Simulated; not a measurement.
# Li2SnPd, a composed functional: a self-consistent calculation at fixed positions

Program: an electronic-structure code (development build), plane waves with its own PAW datasets. The cell is a known structure type with other elements put in, at an estimated volume. It was generated, and needn't be a real material.

## Input

Lengths are in Å, energies in eV and positions fractional. Keys for the starting density, mixing and convergence are left out.

```yaml
crystal:
  lattice:
    - [0.0, 3.14946212, 3.14946212]
    - [3.14946212, 0.0, 3.14946212]
    - [3.14946212, 3.14946212, 0.0]
  atoms:
    - { symbol: Li, position: [0.25, 0.25, 0.25], spin: 0.0 }
    - { symbol: Li, position: [0.5, 0.5, 0.5], spin: 0.0 }
    - { symbol: Sn, position: [0.0, 0.0, 0.0], spin: 0.0 }
    - { symbol: Pd, position: [0.75, 0.75, 0.75], spin: 0.7 }
  symmetry: { detect: false, time_reversal: true }
kpoints:
  mp_grid: { grid: [3, 3, 3], shift: [0, 0, 0] }
magnetization:
  spin_polarized: true
scf:
  occupations: { method: fermi_dirac, width: 0.0492 }
hamiltonian:
  pseudopotentials: { kind: paw }
  xc:
    exchange: pbe
    correlation: pbe
    exx: { coeff: 0.432, omega: 0.193 }
basis:
  ecutwfc: 420
```

## Result

The hybrid ran on the mesh above. Its free energy and density were then corrected to a 5×5×5 mesh, by adding the change that a PBE run showed between the two meshes.

- Free energy: -13420.8586 eV per cell, -3355.2147 eV per atom (its zero depends on the PAW datasets)
- Valence electrons: 38
- k-points at the start of the run: 14
- Spin: collinear
- Total spin moment of the cell: about 0.3 μB

Electrons near each atom are the smooth valence density's integral over a sphere (radii in Å: Li 1.40, Sn 1.40, Pd 1.40). The spheres may overlap, only waves up to 11 Å⁻¹ are summed, and the values aren't ionic charges. The spin moments are the program's own, from other spheres that don't overlap.

| Atom | Electrons | Spin moment, μB |
|---|---|---|
| Li 1 | 2.87 | 0.02 |
| Li 2 | 2.84 | 0.02 |
| Sn 3 | 12.34 | 0.05 |
| Pd 4 | 17.45 | 0.05 |

Long-wave Fourier components of the smooth valence density, as the integral over the cell of the density times exp(-iG·r), in electrons:

| h k l | d, Å | Re | Im |
|---|---|---|---|
| 0 0 1 | 3.637 | 7.35 | 11.3 |
| 0 1 0 | 3.637 | 7.35 | 11.3 |
| 1 0 0 | 3.637 | 7.35 | 11.3 |
| 1 1 1 | 3.637 | 7.36 | -11.3 |
| 0 1 1 | 3.150 | -3.67 | 0.00 |
| 1 0 1 | 3.150 | -3.67 | 0.00 |
| 1 1 0 | 3.150 | -3.67 | 0.00 |
| 0 1 -1 | 2.227 | 17.7 | 0.00 |
| 1 0 -1 | 2.227 | 17.7 | 0.00 |
| 1 1 2 | 2.227 | 17.7 | 0.00 |
| 1 2 1 | 2.227 | 17.7 | 0.00 |
| 1 -1 0 | 2.227 | 17.7 | 0.00 |
| 2 1 1 | 2.227 | 17.7 | 0.00 |
| 0 1 2 | 1.899 | 3.41 | -5.36 |

This state isn't known to be the ground state. The atoms' spin moments are those before the correction to the finer mesh.
